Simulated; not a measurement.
# Ba2O6NaOs, PBE: a self-consistent calculation at fixed positions

Program: an electronic-structure code (development build), plane waves with its own PAW datasets. The cell matches entry 1535159 of the Crystallography Open Database, at 1.002 times its volume per atom.

## Input

Lengths are in Å, energies in eV and positions fractional. Keys for the starting density, mixing and convergence are left out.

```yaml
crystal:
  lattice:
    - [0.0, 4.145713, 4.145713]
    - [4.145713, 0.0, 4.145713]
    - [4.145713, 4.145713, 0.0]
  atoms:
    - { symbol: Ba, position: [0.25, 0.25, 0.25] }
    - { symbol: Ba, position: [0.75, 0.75, 0.75] }
    - { symbol: O, position: [0.7744, 0.2256, 0.2256] }
    - { symbol: O, position: [0.2256, 0.7744, 0.2256] }
    - { symbol: O, position: [0.2256, 0.7744, 0.7744] }
    - { symbol: O, position: [0.7744, 0.2256, 0.7744] }
    - { symbol: O, position: [0.2256, 0.2256, 0.7744] }
    - { symbol: O, position: [0.7744, 0.7744, 0.2256] }
    - { symbol: Na, position: [0.5, 0.5, 0.5] }
    - { symbol: Os, position: [0.0, 0.0, 0.0] }
kpoints:
  mp_grid: { grid: [4, 4, 4], shift: [0.0, 0.0, 0.0] }
magnetization:
  spin_polarized: false
scf:
  occupations: { method: fermi_dirac }
  lower_state_search: "off"
hamiltonian:
  pseudopotentials: { kind: paw }
  xc: pbe
basis:
  ecutwfc: 420
```

## Result

- Free energy: -28179.9301 eV per cell, -2817.9930 eV per atom (its zero depends on the PAW datasets)
- Energy extrapolated to zero smearing: -28179.8523 eV per cell
- Valence electrons: 81
- k-points at the start of the run: 8
- Spin: not polarised

Electrons near each atom are the smooth valence density's integral over a sphere (radii in Å: Ba 1.40, O 0.95, Na 1.40, Os 1.40). The spheres may overlap, only waves up to 11 Å⁻¹ are summed, and the values aren't ionic charges.

| Atom | Electrons |
|---|---|
| Ba 1 | 7.35 |
| Ba 2 | 7.35 |
| O 3 | 5.72 |
| O 4 | 5.72 |
| O 5 | 5.72 |
| O 6 | 5.72 |
| O 7 | 5.72 |
| O 8 | 5.72 |
| Na 9 | 8.64 |
| Os 10 | 16.34 |

Long-wave Fourier components of the smooth valence density, as its integral over the cell times exp(-iG·r), in electrons:

| h k l | d, Å | Re | Im |
|---|---|---|---|
| 0 0 1 | 4.787 | 9.38 | 0.00 |
| 0 1 0 | 4.787 | 9.38 | 0.00 |
| 1 0 0 | 4.787 | 9.38 | 0.00 |
| 1 1 1 | 4.787 | 9.38 | 0.00 |
| 0 1 1 | 4.146 | 18.9 | 0.00 |
| 1 0 1 | 4.146 | 18.9 | 0.00 |
| 1 1 0 | 4.146 | 18.9 | 0.00 |
| 0 1 -1 | 2.932 | 13.7 | 0.00 |
| 1 0 -1 | 2.932 | 13.7 | 0.00 |
| 1 1 2 | 2.932 | 13.7 | 0.00 |
| 1 2 1 | 2.932 | 13.7 | 0.00 |
| 1 -1 0 | 2.932 | 13.7 | 0.00 |
| 2 1 1 | 2.932 | 13.7 | 0.00 |
| 1 1 -1 | 2.500 | -0.10 | 0.00 |

This state isn't known to be the ground state.
